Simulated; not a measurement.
# PtEr3, PBE +U: a self-consistent calculation at fixed positions

Program: an electronic-structure code (development build), plane waves with its own PAW datasets. The cell is a known structure type with other elements put in, at an estimated volume. It was generated, and needn't be a real material.

## Input

Lengths are in Å, energies in eV and positions fractional. Keys for the starting density, mixing and convergence are left out.

```yaml
crystal:
  lattice:
    - [4.48738341, 0.0, 0.0]
    - [0.0, 4.48738341, 0.0]
    - [0.0, 0.0, 4.48738341]
  atoms:
    - { symbol: Pt, position: [0.0, 0.0, 0.0] }
    - { symbol: Er, position: [0.0, 0.5, 0.5] }
    - { symbol: Er, position: [0.5, 0.0, 0.5] }
    - { symbol: Er, position: [0.5, 0.5, 0.0] }
kpoints:
  mp_grid: { grid: [4, 4, 4], shift: [0.0, 0.0, 0.0] }
magnetization:
  spin_polarized: true
scf:
  occupations: { method: fermi_dirac }
hamiltonian:
  pseudopotentials: { kind: paw }
  xc: pbe
  hubbard:
    projectors: all-electron-ortho-atomic
    sites: [{ species: Er, l: f, u: 4.86, j: 0.61 }]
basis:
  ecutwfc: 420
```

## Result

- Free energy: -48786.6637 eV per cell, -12196.6659 eV per atom (its zero depends on the PAW datasets)
- Energy extrapolated to zero smearing: -48786.5975 eV per cell
- Valence electrons: 84
- k-points at the start of the run: 36 (the crystal's symmetry wasn't imposed)
- Spin: collinear
- Total spin moment of the cell: about 9.5 μB

Electrons near each atom are the smooth valence density's integral over a sphere (radii in Å: Pt 1.40, Er 1.40). The spheres may overlap, only waves up to 11 Å⁻¹ are summed, and the values aren't ionic charges. The spin moments are the program's own, from other spheres that don't overlap.

| Atom | Electrons | Spin moment, μB |
|---|---|---|
| Pt 1 | 16.93 | 0.01 |
| Er 2 | 20.01 | 3.09 |
| Er 3 | 20.01 | 3.09 |
| Er 4 | 20.01 | 3.09 |

Long-wave Fourier components of the smooth valence density, as its integral over the cell times exp(-iG·r), in electrons:

| h k l | d, Å | Re | Im |
|---|---|---|---|
| 0 0 1 | 4.487 | -3.42 | 0.00 |
| 0 1 0 | 4.487 | -3.42 | 0.00 |
| 1 0 0 | 4.487 | -3.42 | 0.00 |
| 0 1 1 | 3.173 | -3.37 | 0.00 |
| 0 1 -1 | 3.173 | -3.39 | 0.00 |
| 1 0 1 | 3.173 | -3.37 | 0.00 |
| 1 0 -1 | 3.173 | -3.39 | 0.00 |
| 1 1 0 | 3.173 | -3.37 | 0.00 |
| 1 -1 0 | 3.173 | -3.39 | 0.00 |
| 1 1 1 | 2.591 | 47.8 | 0.00 |
| 1 1 -1 | 2.591 | 47.8 | 0.00 |
| 1 -1 1 | 2.591 | 47.8 | 0.00 |
| 1 -1 -1 | 2.591 | 47.8 | 0.00 |
| 0 0 2 | 2.244 | 41.8 | 0.00 |

This state isn't known to be the ground state. An open f shell has many self-consistent states, and a run often ends in a higher one.
